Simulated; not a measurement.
# Ni2As4, r2SCAN: a self-consistent calculation at fixed positions

Program: an electronic-structure code (development build), plane waves with its own PAW datasets. The cell is a known structure type with other elements put in, then strained and with its atoms displaced. It was generated, and needn't be a real material.

## Input

Lengths are in Å, energies in eV and positions fractional. Keys for the starting density, mixing and convergence are left out.

```yaml
crystal:
  lattice:
    - [3.489213, 0.088728, -0.013872]
    - [0.077782, 3.083693, -0.038038]
    - [-0.040051, -0.125274, 10.083842]
  atoms:
    - { symbol: Ni, position: [0.937409, 0.424592, 0.99491] }
    - { symbol: Ni, position: [0.573646, 0.004478, 0.500045] }
    - { symbol: As, position: [0.142055, 0.010995, 0.145252] }
    - { symbol: As, position: [0.32557, 0.520164, 0.617815] }
    - { symbol: As, position: [0.662938, 0.488761, 0.363656] }
    - { symbol: As, position: [0.812944, 0.989851, 0.85501] }
kpoints:
  mp_grid: { grid: [5, 6, 2], shift: [0.0, 0.0, 0.0] }
magnetization:
  spin_polarized: false
scf:
  occupations: { method: methfessel_paxton, width: 0.0384 }
  lower_state_search: "off"
hamiltonian:
  pseudopotentials: { kind: paw }
  xc: r2scan
basis:
  ecutwfc: 500
```

## Result

- Free energy: -31144.8978 eV per cell, -5190.8163 eV per atom (its zero depends on the PAW datasets)
- Energy extrapolated to zero smearing: -31144.8976 eV per cell
- Valence electrons: 96
- k-points at the start of the run: 32
- Spin: not polarised

Electrons near each atom are the smooth valence density's integral over a sphere (radii in Å: Ni 1.38, As 1.40). The spheres may overlap, only waves up to 11 Å⁻¹ are summed, and the values aren't ionic charges.

| Atom | Electrons |
|---|---|
| Ni 1 | 18.48 |
| Ni 2 | 18.77 |
| As 3 | 14.07 |
| As 4 | 14.26 |
| As 5 | 14.41 |
| As 6 | 14.35 |

Long-wave Fourier components of the smooth valence density, as the integral over the cell of the density times exp(-iG·r), in electrons:

| h k l | d, Å | Re | Im |
|---|---|---|---|
| 0 0 1 | 10.081 | -2.43 | -0.62 |
| 0 0 2 | 5.041 | 25.2 | 1.00 |
| 1 0 0 | 3.486 | 0.77 | 13.2 |
| 0 0 3 | 3.360 | -4.23 | 4.17 |
| 1 0 -1 | 3.302 | 40.9 | 1.77 |
| 1 0 1 | 3.287 | 38.4 | 0.44 |
| 0 1 0 | 3.080 | 1.65 | -6.25 |
| 0 1 -1 | 2.966 | 2.42 | -6.82 |
| 0 1 1 | 2.926 | -2.07 | -5.89 |
| 1 0 -2 | 2.877 | 31.4 | 10.8 |
| 1 0 2 | 2.858 | -34.9 | 6.69 |
| 0 1 -2 | 2.657 | -3.62 | -5.37 |
| 0 1 2 | 2.600 | -1.59 | -6.69 |
| 0 0 4 | 2.520 | -7.80 | -2.34 |

This state isn't known to be the ground state. Spin polarisation was switched off, and a magnetic state may lie much lower.
